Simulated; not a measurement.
# PdNiBe4, HSE06: a self-consistent calculation at fixed positions

Program: an electronic-structure code (development build), plane waves with its own PAW datasets. The cell is a crystal's, with a point defect. It was generated, and needn't be a real material.

## Input

Lengths are in Å, energies in eV and positions fractional. Keys for the starting density, mixing and convergence are left out.

```yaml
crystal:
  lattice:
    - [0.023426, 2.992994, 2.919656]
    - [3.022962, 0.048499, 2.894583]
    - [3.026389, 2.971348, 0.045072]
  atoms:
    - { symbol: Pd, position: [0.94971, 0.054225, 0.946506] }
    - { symbol: Ni, position: [0.226866, 0.214939, 0.278702] }
    - { symbol: Be, position: [0.604767, 0.639415, 0.599629] }
    - { symbol: Be, position: [0.147206, 0.638004, 0.572675] }
    - { symbol: Be, position: [0.601016, 0.574378, 0.157475] }
    - { symbol: Be, position: [0.577613, 0.127242, 0.661191] }
kpoints:
  mp_grid: { grid: [3, 3, 3], shift: [0, 0, 0] }
magnetization:
  spin_polarized: false
scf:
  occupations: { method: fermi_dirac, width: 0.0128 }
hamiltonian:
  pseudopotentials: { kind: paw }
  xc: hse06
basis:
  ecutwfc: 420
```

## Result

The hybrid ran on the mesh above. Its free energy and density were then corrected to a 5×5×5 mesh, by adding the change that a PBE run showed between the two meshes.

- Free energy: -13185.2484 eV per cell, -2197.5414 eV per atom (its zero depends on the PAW datasets)
- Valence electrons: 44
- k-points at the start of the run: 14
- Spin: not polarised

Electrons near each atom are the smooth valence density's integral over a sphere (radii in Å: Pd 1.40, Ni 1.38, Be 1.31). The spheres may overlap, only waves up to 11 Å⁻¹ are summed, and the values aren't ionic charges.

| Atom | Electrons |
|---|---|
| Pd 1 | 17.88 |
| Ni 2 | 18.28 |
| Be 3 | 2.71 |
| Be 4 | 2.72 |
| Be 5 | 2.68 |
| Be 6 | 2.78 |

Long-wave Fourier components of the smooth valence density, as its integral over the cell times exp(-iG·r), in electrons:

| h k l | d, Å | Re | Im |
|---|---|---|---|
| 1 1 1 | 3.452 | 8.46 | 16.9 |
| 1 0 0 | 3.417 | 12.6 | -9.63 |
| 0 0 1 | 3.381 | 7.92 | -9.14 |
| 0 1 0 | 3.377 | 13.9 | -17.3 |
| 0 1 1 | 3.013 | -1.67 | -0.62 |
| 1 0 1 | 2.957 | -4.26 | 7.53 |
| 1 1 0 | 2.884 | -0.94 | -5.07 |
| 1 1 2 | 2.120 | 17.5 | 4.89 |
| 1 -1 0 | 2.101 | 17.2 | 3.99 |
| 1 2 1 | 2.090 | 17.9 | 4.14 |
| 2 1 1 | 2.090 | 16.7 | 8.26 |
| 1 0 -1 | 2.076 | 18.2 | 3.41 |
| 0 1 -1 | 2.040 | 15.8 | -0.70 |
| 1 2 2 | 1.818 | 8.06 | -7.49 |

This state isn't known to be the ground state.
